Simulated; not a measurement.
# Br4Rb2I2Pd, a composed functional: a self-consistent calculation at fixed positions

Program: an electronic-structure code (development build), plane waves with its own PAW datasets. The cell is a slab in vacuum. It was generated, and needn't be a real material.

## Input

Lengths are in Å, energies in eV and positions fractional. Keys for the starting density, mixing and convergence are left out.

```yaml
crystal:
  lattice:
    - [7.457727, 0.0, 0.0]
    - [0.737852, 12.356508, 0.0]
    - [0.0, 0.0, 10.87832]
  atoms:
    - { symbol: Br, position: [0.039105, 0.943254, 0.159701] }
    - { symbol: Br, position: [0.9689, 0.448763, 0.209637] }
    - { symbol: Br, position: [0.716586, 0.648554, 0.073672] }
    - { symbol: Br, position: [0.739177, 0.146285, 0.029821] }
    - { symbol: Rb, position: [0.190761, 0.67677, 0.0414] }
    - { symbol: Rb, position: [0.557546, 0.931176, 0.173095] }
    - { symbol: I, position: [0.266872, 0.236208, 0.060496] }
    - { symbol: I, position: [0.515159, 0.376896, 0.201421] }
    - { symbol: Pd, position: [0.726373, 0.564382, 0.289525] }
kpoints:
  mp_grid: { grid: [3, 2, 1], shift: [0.5, 0.0, 0.0] }
magnetization:
  spin_polarized: false
scf:
  occupations: { method: fermi_dirac }
  lower_state_search: "off"
hamiltonian:
  pseudopotentials: { kind: paw }
  xc: { exchange: { rpbe: 0.56, rpw86: 0.44 }, correlation: pbe }
basis:
  ecutwfc: 420
```

## Result

- Free energy: -39865.9914 eV per cell, -4429.5546 eV per atom (its zero depends on the PAW datasets)
- Energy extrapolated to zero smearing: -39865.8483 eV per cell
- Valence electrons: 98
- k-points at the start of the run: 4
- Spin: not polarised

Electrons near each atom are the smooth valence density's integral over a sphere (radii in Å: Br 1.40, Rb 1.40, I 1.40, Pd 1.40). The spheres may overlap, only waves up to 11 Å⁻¹ are summed, and the values aren't ionic charges.

| Atom | Electrons |
|---|---|
| Br 1 | 5.98 |
| Br 2 | 6.02 |
| Br 3 | 6.03 |
| Br 4 | 5.88 |
| Rb 5 | 7.42 |
| Rb 6 | 7.42 |
| I 7 | 14.91 |
| I 8 | 14.93 |
| Pd 9 | 17.05 |

Long-wave Fourier components of the smooth valence density, as its integral over the cell times exp(-iG·r), in electrons:

| h k l | d, Å | Re | Im |
|---|---|---|---|
| 0 1 0 | 12.357 | -22.3 | -10.0 |
| 0 0 1 | 10.878 | 45.2 | -63.9 |
| 0 1 1 | 8.165 | 0.00 | 10.6 |
| 0 1 -1 | 8.165 | 7.59 | -32.4 |
| 1 0 0 | 7.444 | -13.1 | 10.2 |
| 1 1 0 | 6.552 | -8.24 | -3.79 |
| 1 -1 0 | 6.215 | 20.1 | -24.0 |
| 0 2 0 | 6.178 | 3.08 | -3.33 |
| 1 0 1 | 6.144 | 12.1 | 0.48 |
| 1 0 -1 | 6.144 | -18.1 | -24.0 |
| 1 1 1 | 5.612 | -13.4 | 14.8 |
| 1 1 -1 | 5.612 | 3.22 | 6.73 |
| 0 0 2 | 5.439 | -11.8 | -33.4 |
| 1 -1 1 | 5.396 | -16.0 | -16.3 |

This state isn't known to be the ground state.
